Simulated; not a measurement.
# Ni2Na4O4, PBE: a self-consistent calculation at fixed positions

Program: an electronic-structure code (development build), plane waves with its own PAW datasets. The cell is strained, with displaced atoms. It was generated, and needn't be a real material.

## Input

Lengths are in Å, energies in eV and positions fractional. Keys for the starting density, mixing and convergence are left out.

```yaml
crystal:
  lattice:
    - [2.833766, 0.012563, 0.004067]
    - [1.394296, -5.049425, 0.014112]
    - [-0.011941, 0.019725, -8.298042]
  atoms:
    - { symbol: Ni, position: [0.185287, 0.6868, 0.014306] }
    - { symbol: Ni, position: [0.917789, 0.246916, 0.518372] }
    - { symbol: Na, position: [0.471833, 0.208444, 0.159304] }
    - { symbol: Na, position: [0.656697, 0.776158, 0.64481] }
    - { symbol: Na, position: [0.12738, 0.745888, 0.329146] }
    - { symbol: Na, position: [0.856048, 0.317627, 0.822528] }
    - { symbol: O, position: [0.486922, 0.033526, 0.397909] }
    - { symbol: O, position: [0.525426, 0.942002, 0.9152] }
    - { symbol: O, position: [0.340404, 0.404009, 0.608572] }
    - { symbol: O, position: [0.766256, 0.537746, 0.107981] }
kpoints:
  mp_grid: { grid: [7, 4, 2], shift: [0.5, 0.0, 0.5] }
magnetization:
  spin_polarized: true
scf:
  occupations: { method: fermi_dirac }
hamiltonian:
  pseudopotentials: { kind: paw }
  xc: pbe
basis:
  ecutwfc: 420
```

## Result

- Free energy: -19895.1558 eV per cell, -1989.5156 eV per atom (its zero depends on the PAW datasets)
- Energy extrapolated to zero smearing: -19895.1410 eV per cell
- Valence electrons: 96
- k-points at the start of the run: 28
- Spin: collinear, with every site's spin moment under 0.01 μB

Electrons near each atom are the smooth valence density's integral over a sphere (radii in Å: Ni 1.38, Na 1.40, O 0.95). The spheres may overlap, only waves up to 11 Å⁻¹ are summed, and the values aren't ionic charges.

| Atom | Electrons |
|---|---|
| Ni 1 | 18.49 |
| Ni 2 | 18.54 |
| Na 3 | 8.62 |
| Na 4 | 8.42 |
| Na 5 | 8.66 |
| Na 6 | 8.51 |
| O 7 | 5.65 |
| O 8 | 5.55 |
| O 9 | 5.76 |
| O 10 | 5.76 |

Long-wave Fourier components of the smooth valence density, as its integral over the cell times exp(-iG·r), in electrons:

| h k l | d, Å | Re | Im |
|---|---|---|---|
| 0 0 1 | 8.298 | -0.49 | -0.35 |
| 0 1 0 | 5.056 | -5.27 | -1.44 |
| 0 1 -1 | 4.327 | -12.7 | 23.1 |
| 0 1 1 | 4.308 | -2.85 | 17.4 |
| 0 0 2 | 4.149 | 22.5 | -8.62 |
| 0 1 -2 | 3.215 | 0.68 | -11.9 |
| 0 1 2 | 3.200 | -5.80 | 12.8 |
| 0 0 3 | 2.766 | 1.33 | 2.05 |
| 1 0 0 | 2.735 | 4.72 | 0.10 |
| 1 1 0 | 2.722 | 4.59 | 0.18 |
| 1 0 -1 | 2.599 | 5.23 | -12.3 |
| 1 0 1 | 2.596 | -16.6 | -8.96 |
| 1 1 -1 | 2.590 | -11.0 | 15.0 |
| 1 1 1 | 2.583 | 15.9 | 10.3 |

This state isn't known to be the ground state.
